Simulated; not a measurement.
# Au3Cu, PBE: a self-consistent calculation at fixed positions

Program: an electronic-structure code (development build), plane waves with its own PAW datasets. The cell is a crystal's, with a point defect. It was generated, and needn't be a real material.

## Input

Lengths are in Å, energies in eV and positions fractional. Keys for the starting density, mixing and convergence are left out.

```yaml
crystal:
  lattice:
    - [4.148252, 0.002425, 0.000848]
    - [0.002425, 4.124172, 0.022737]
    - [0.000848, 0.022737, 4.112457]
  atoms:
    - { symbol: Au, position: [0.938017, 0.427034, 0.499561] }
    - { symbol: Au, position: [0.495873, 0.036831, 0.580762] }
    - { symbol: Cu, position: [0.501986, 0.47825, 0.065179] }
    - { symbol: Au, position: [0.972678, 0.974016, 0.032009] }
kpoints:
  mp_grid: { grid: [4, 5, 5], shift: [0.0, 0.5, 0.0] }
magnetization:
  spin_polarized: false
scf:
  occupations: { method: fermi_dirac }
  lower_state_search: "off"
hamiltonian:
  pseudopotentials: { kind: paw }
  xc: pbe
basis:
  ecutwfc: 420
```

## Result

- Free energy: -46072.3527 eV per cell, -11518.0882 eV per atom (its zero depends on the PAW datasets)
- Energy extrapolated to zero smearing: -46072.3310 eV per cell
- Valence electrons: 76
- k-points at the start of the run: 51
- Spin: not polarised

Electrons near each atom are the smooth valence density's integral over a sphere (radii in Å: Au 1.40, Cu 1.40). The spheres may overlap, only waves up to 11 Å⁻¹ are summed, and the values aren't ionic charges.

| Atom | Electrons |
|---|---|
| Au 1 | 17.92 |
| Au 2 | 17.92 |
| Cu 3 | 18.33 |
| Au 4 | 17.81 |

Long-wave Fourier components of the smooth valence density, as its integral over the cell times exp(-iG·r), in electrons:

| h k l | d, Å | Re | Im |
|---|---|---|---|
| 1 0 0 | 4.148 | -3.07 | 7.86 |
| 0 1 0 | 4.124 | -0.72 | -9.63 |
| 0 0 1 | 4.112 | 1.99 | -2.39 |
| 0 1 1 | 2.928 | -0.62 | 16.3 |
| 1 1 0 | 2.926 | 6.32 | -0.70 |
| 1 -1 0 | 2.923 | 3.20 | -4.19 |
| 1 0 1 | 2.921 | -2.11 | -4.11 |
| 1 0 -1 | 2.920 | -3.36 | 0.11 |
| 0 1 -1 | 2.896 | -2.37 | -1.51 |
| 1 1 1 | 2.393 | 34.4 | -1.52 |
| 1 -1 -1 | 2.391 | 37.2 | 10.9 |
| 1 1 -1 | 2.375 | 33.6 | 20.7 |
| 1 -1 1 | 2.374 | 37.6 | -11.4 |
| 2 0 0 | 2.074 | 31.6 | 7.87 |

This state isn't known to be the ground state.
